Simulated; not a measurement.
# C4O8, r2SCAN: a self-consistent calculation at fixed positions

Program: an electronic-structure code (development build), plane waves with its own PAW datasets. The cell is strained, with displaced atoms. It was generated, and needn't be a real material.

## Input

Lengths are in Å, energies in eV and positions fractional. Keys for the starting density, mixing and convergence are left out.

```yaml
crystal:
  lattice:
    - [5.5231607, 0.09513344, -0.05870338]
    - [0.09513344, 5.88511556, 0.09922455]
    - [-0.05870338, 0.09922455, 5.77185907]
  atoms:
    - { symbol: C, position: [0.99959313, 0.00169941, 0.97627894] }
    - { symbol: C, position: [0.51035927, 0.00110884, 0.50687677] }
    - { symbol: C, position: [0.48529544, 0.47808911, 0.00640074] }
    - { symbol: C, position: [0.00918077, 0.50100831, 0.48507198] }
    - { symbol: O, position: [0.08772838, 0.09082039, 0.10116314] }
    - { symbol: O, position: [0.3997675, 0.90539617, 0.6383517] }
    - { symbol: O, position: [0.60978813, 0.37706917, 0.88274778] }
    - { symbol: O, position: [0.88886453, 0.61355321, 0.39627011] }
    - { symbol: O, position: [0.8806307, 0.89449156, 0.85227048] }
    - { symbol: O, position: [0.60464894, 0.11848978, 0.39457638] }
    - { symbol: O, position: [0.38446022, 0.61573541, 0.09425627] }
    - { symbol: O, position: [0.08680913, 0.3812947, 0.62705437] }
kpoints:
  mp_grid: { grid: [3, 3, 3], shift: [0.5, 0.5, 0.5] }
magnetization:
  spin_polarized: false
scf:
  occupations: { method: fermi_dirac, width: 0.1208 }
  lower_state_search: "off"
hamiltonian:
  pseudopotentials: { kind: paw }
  xc: r2scan
basis:
  ecutwfc: 500
```

## Result

- Free energy: -5547.3205 eV per cell, -462.2767 eV per atom (its zero depends on the PAW datasets)
- Energy extrapolated to zero smearing: -5547.3205 eV per cell
- Valence electrons: 64
- k-points at the start of the run: 14
- Spin: not polarised

Electrons near each atom are the smooth valence density's integral over a sphere (radii in Å: C 1.06, O 0.95). The spheres may overlap, only waves up to 11 Å⁻¹ are summed, and the values aren't ionic charges.

| Atom | Electrons |
|---|---|
| C 1 | 6.71 |
| C 2 | 6.61 |
| C 3 | 6.27 |
| C 4 | 6.91 |
| O 5 | 6.31 |
| O 6 | 6.10 |
| O 7 | 6.02 |
| O 8 | 6.30 |
| O 9 | 6.03 |
| O 10 | 6.20 |
| O 11 | 6.13 |
| O 12 | 6.11 |

Long-wave Fourier components of the smooth valence density, as its integral over the cell times exp(-iG·r), in electrons:

| h k l | d, Å | Re | Im |
|---|---|---|---|
| 0 1 0 | 5.880 | 1.42 | -1.01 |
| 0 0 1 | 5.768 | 0.23 | 3.56 |
| 1 0 0 | 5.520 | 0.51 | 1.33 |
| 0 1 1 | 4.191 | 0.32 | 1.95 |
| 1 1 0 | 4.094 | 0.42 | 1.12 |
| 0 1 -1 | 4.048 | -0.33 | -1.60 |
| 1 0 -1 | 4.032 | -0.33 | -2.06 |
| 1 -1 0 | 3.958 | -1.06 | -0.03 |
| 1 0 1 | 3.946 | -1.02 | -1.79 |
| 1 1 1 | 3.352 | 27.4 | -1.27 |
| 1 1 -1 | 3.326 | 26.4 | 0.62 |
| 1 -1 -1 | 3.324 | 25.2 | 1.23 |
| 1 -1 1 | 3.206 | 23.2 | 1.52 |
| 0 2 0 | 2.940 | 14.3 | 0.38 |

This state isn't known to be the ground state.
